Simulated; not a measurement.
# Ag8Er2, a composed functional: a self-consistent calculation at fixed positions

Program: an electronic-structure code (development build), plane waves with its own PAW datasets. The cell is a known structure type with other elements put in, at an estimated volume. It was generated, and needn't be a real material.

## Input

Lengths are in Å, energies in eV and positions fractional. Keys for the starting density, mixing and convergence are left out.

```yaml
crystal:
  lattice:
    - [0.0, 4.70425434, 0.0]
    - [5.45415682, -2.35212717, 0.0]
    - [-1.4526749, 2.35212717, -8.20425085]
  atoms:
    - { symbol: Ag, position: [0.40451, 0.25814, 0.44912] }
    - { symbol: Ag, position: [0.59549, 0.74186, 0.55088] }
    - { symbol: Ag, position: [0.15147, 0.26137, 0.95843] }
    - { symbol: Ag, position: [0.84853, 0.73863, 0.04157] }
    - { symbol: Ag, position: [0.12513, 0.92911, 0.67885] }
    - { symbol: Ag, position: [0.87487, 0.07089, 0.32115] }
    - { symbol: Ag, position: [0.55169, 0.21847, 0.11509] }
    - { symbol: Ag, position: [0.44831, 0.78153, 0.88491] }
    - { symbol: Er, position: [0.18161, 0.65051, 0.28729] }
    - { symbol: Er, position: [0.81839, 0.34949, 0.71271] }
kpoints:
  mp_grid: { grid: [4, 4, 3], shift: [0.0, 0.0, 0.0] }
magnetization:
  spin_polarized: false
scf:
  occupations: { method: gaussian, width: 0.0211 }
  lower_state_search: "off"
hamiltonian:
  pseudopotentials: { kind: paw }
  xc:
    exchange: { pbe: { weight: 1.0, kappa: 1.273, mu: 0.1138 } }
    correlation: lda
basis:
  ecutwfc: 420
```

## Result

- Free energy: -84537.0030 eV per cell, -8453.7003 eV per atom (its zero depends on the PAW datasets)
- Energy extrapolated to zero smearing: -84536.9829 eV per cell
- Valence electrons: 196
- k-points at the start of the run: 26
- Spin: not polarised

Electrons near each atom are the smooth valence density's integral over a sphere (radii in Å: Ag 1.40, Er 1.40). The spheres may overlap, only waves up to 11 Å⁻¹ are summed, and the values aren't ionic charges.

| Atom | Electrons |
|---|---|
| Ag 1 | 18.19 |
| Ag 2 | 18.19 |
| Ag 3 | 18.11 |
| Ag 4 | 18.11 |
| Ag 5 | 18.16 |
| Ag 6 | 18.16 |
| Ag 7 | 18.10 |
| Ag 8 | 18.10 |
| Er 9 | 19.93 |
| Er 10 | 19.93 |

Long-wave Fourier components of the smooth valence density, as its integral over the cell times exp(-iG·r), in electrons:

| h k l | d, Å | Re | Im |
|---|---|---|---|
| 0 0 1 | 8.204 | 2.46 | 0.00 |
| 0 1 0 | 5.371 | 10.3 | 0.00 |
| 0 1 -1 | 4.902 | 2.88 | 0.00 |
| 1 0 0 | 4.241 | -0.48 | 0.00 |
| 1 -1 1 | 4.241 | -0.48 | 0.00 |
| 0 1 1 | 4.172 | -9.43 | 0.00 |
| 0 0 2 | 4.102 | 4.76 | 0.00 |
| 1 0 1 | 4.098 | 3.00 | 0.00 |
| 1 -1 0 | 4.098 | 3.00 | 0.00 |
| 0 1 -2 | 3.574 | -2.53 | 0.00 |
| 1 0 -1 | 3.506 | 9.55 | 0.00 |
| 1 -1 2 | 3.506 | 9.55 | 0.00 |
| 1 0 2 | 3.275 | -4.46 | 0.00 |
| 1 -1 -1 | 3.275 | -4.46 | 0.00 |

This state isn't known to be the ground state.
